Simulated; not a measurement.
# Hg3Sr3O6, r2SCAN: a self-consistent calculation at fixed positions

Program: an electronic-structure code (development build), plane waves with its own PAW datasets. The cell is a slab in vacuum. It was generated, and needn't be a real material.

## Input

Lengths are in Å, energies in eV and positions fractional. Keys for the starting density, mixing and convergence are left out.

```yaml
crystal:
  lattice:
    - [3.847064, 0.0, 0.0]
    - [0.198302, 19.268577, 0.0]
    - [0.0, 0.0, 11.51444]
  atoms:
    - { symbol: Hg, position: [0.578841, 0.667638, 0.248704] }
    - { symbol: Hg, position: [0.088111, 0.34099, 0.13565] }
    - { symbol: Hg, position: [0.573403, 0.005205, 0.030532] }
    - { symbol: Sr, position: [0.560468, 0.170871, 0.259017] }
    - { symbol: Sr, position: [0.066154, 0.844325, 0.156569] }
    - { symbol: Sr, position: [0.639193, 0.496899, 0.062249] }
    - { symbol: O, position: [0.601481, 0.106122, 0.063537] }
    - { symbol: O, position: [0.517382, 0.770905, 0.250219] }
    - { symbol: O, position: [0.117872, 0.436551, 0.139617] }
    - { symbol: O, position: [0.557493, 0.896667, 0.04408] }
    - { symbol: O, position: [0.131275, 0.222155, 0.158525] }
    - { symbol: O, position: [0.514144, 0.556691, 0.265118] }
kpoints:
  mp_grid: { grid: [5, 1, 1], shift: [0.5, 0.0, 0.0] }
magnetization:
  spin_polarized: false
scf:
  occupations: { method: fermi_dirac }
  lower_state_search: "off"
hamiltonian:
  pseudopotentials: { kind: paw }
  xc: r2scan
basis:
  ecutwfc: 500
```

## Result

- Free energy: -55554.9211 eV per cell, -4629.5768 eV per atom (its zero depends on the PAW datasets)
- Energy extrapolated to zero smearing: -55554.8686 eV per cell
- Valence electrons: 126
- k-points at the start of the run: 3
- Spin: not polarised

Electrons near each atom are the smooth valence density's integral over a sphere (radii in Å: Hg 1.40, Sr 1.40, O 0.95). The spheres may overlap, only waves up to 11 Å⁻¹ are summed, and the values aren't ionic charges.

| Atom | Electrons |
|---|---|
| Hg 1 | 18.62 |
| Hg 2 | 18.80 |
| Hg 3 | 18.68 |
| Sr 4 | 8.08 |
| Sr 5 | 8.00 |
| Sr 6 | 8.04 |
| O 7 | 5.51 |
| O 8 | 5.59 |
| O 9 | 5.72 |
| O 10 | 5.57 |
| O 11 | 5.50 |
| O 12 | 5.41 |

Long-wave Fourier components of the smooth valence density, as its integral over the cell times exp(-iG·r), in electrons:

| h k l | d, Å | Re | Im |
|---|---|---|---|
| 0 1 0 | 19.269 | -0.13 | -0.90 |
| 0 0 1 | 11.514 | 62.8 | -83.5 |
| 0 1 1 | 9.884 | 16.8 | 2.15 |
| 0 1 -1 | 9.884 | 9.57 | -25.7 |
| 0 2 0 | 9.634 | 2.28 | 0.65 |
| 0 2 1 | 7.389 | 15.4 | 33.8 |
| 0 2 -1 | 7.389 | 26.2 | -0.56 |
| 0 3 0 | 6.423 | 14.3 | -3.28 |
| 0 0 2 | 5.757 | -14.7 | -52.7 |
| 0 3 1 | 5.609 | 8.93 | -9.70 |
| 0 3 -1 | 5.609 | 12.1 | 2.44 |
| 0 1 2 | 5.516 | 11.1 | -11.7 |
| 0 1 -2 | 5.516 | 43.8 | -16.1 |
| 0 2 2 | 4.942 | 61.9 | 15.6 |

This state isn't known to be the ground state.
